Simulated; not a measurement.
# Ga2Co2, r2SCAN: a self-consistent calculation at fixed positions

Program: an electronic-structure code (development build), plane waves with its own PAW datasets. The cell is a known structure type with other elements put in, at an estimated volume. It was generated, and needn't be a real material.

## Input

Lengths are in Å, energies in eV and positions fractional. Keys for the starting density, mixing and convergence are left out.

```yaml
crystal:
  lattice:
    - [2.38481789, 2.38481789, 4.76963578]
    - [4.76963578, 2.38481789, 2.38481789]
    - [2.38481789, 4.76963578, 2.38481789]
  atoms:
    - { symbol: Ga, position: [0.0, 0.0, 0.0], spin: 0.0 }
    - { symbol: Ga, position: [0.5, 0.5, 0.5], spin: 0.0 }
    - { symbol: Co, position: [0.125, 0.125, 0.125], spin: 3.0 }
    - { symbol: Co, position: [0.625, 0.625, 0.625], spin: 3.0 }
kpoints:
  mp_grid: { grid: [6, 6, 6], shift: [0.0, 0.0, 0.0] }
magnetization:
  spin_polarized: true
scf:
  occupations: { method: fermi_dirac, width: 0.0171 }
hamiltonian:
  pseudopotentials: { kind: paw }
  xc: r2scan
basis:
  ecutwfc: 500
```

## Result

- Free energy: -17837.4670 eV per cell, -4459.3668 eV per atom (its zero depends on the PAW datasets)
- Energy extrapolated to zero smearing: -17837.4670 eV per cell
- Valence electrons: 60
- k-points at the start of the run: 32
- Spin: collinear, with every site's spin moment under 0.01 μB

Electrons near each atom are the smooth valence density's integral over a sphere (radii in Å: Ga 1.40, Co 1.39). The spheres may overlap, only waves up to 11 Å⁻¹ are summed, and the values aren't ionic charges.

| Atom | Electrons |
|---|---|
| Ga 1 | 13.27 |
| Ga 2 | 13.27 |
| Co 3 | 17.49 |
| Co 4 | 17.49 |

Long-wave Fourier components of the smooth valence density, as its integral over the cell times exp(-iG·r), in electrons:

| h k l | d, Å | Re | Im |
|---|---|---|---|
| 0 1 1 | 2.754 | 17.3 | -24.2 |
| 1 0 1 | 2.754 | 17.3 | -24.2 |
| 1 1 0 | 2.754 | 17.3 | -24.2 |
| 2 2 2 | 2.754 | 17.3 | 24.2 |
| 1 2 1 | 2.385 | -6.33 | 0.00 |
| 2 1 1 | 2.385 | -6.33 | 0.00 |
| 1 1 2 | 2.385 | -6.33 | 0.00 |
| 0 1 -1 | 1.686 | 28.4 | 0.00 |
| 1 0 -1 | 1.686 | 28.4 | 0.00 |
| 1 -1 0 | 1.686 | 28.4 | 0.00 |
| 3 2 3 | 1.686 | 28.4 | 0.00 |
| 3 3 2 | 1.686 | 28.4 | 0.00 |
| 2 3 3 | 1.686 | 28.4 | 0.00 |
| 3 1 2 | 1.438 | 10.1 | 13.5 |

This state isn't known to be the ground state.
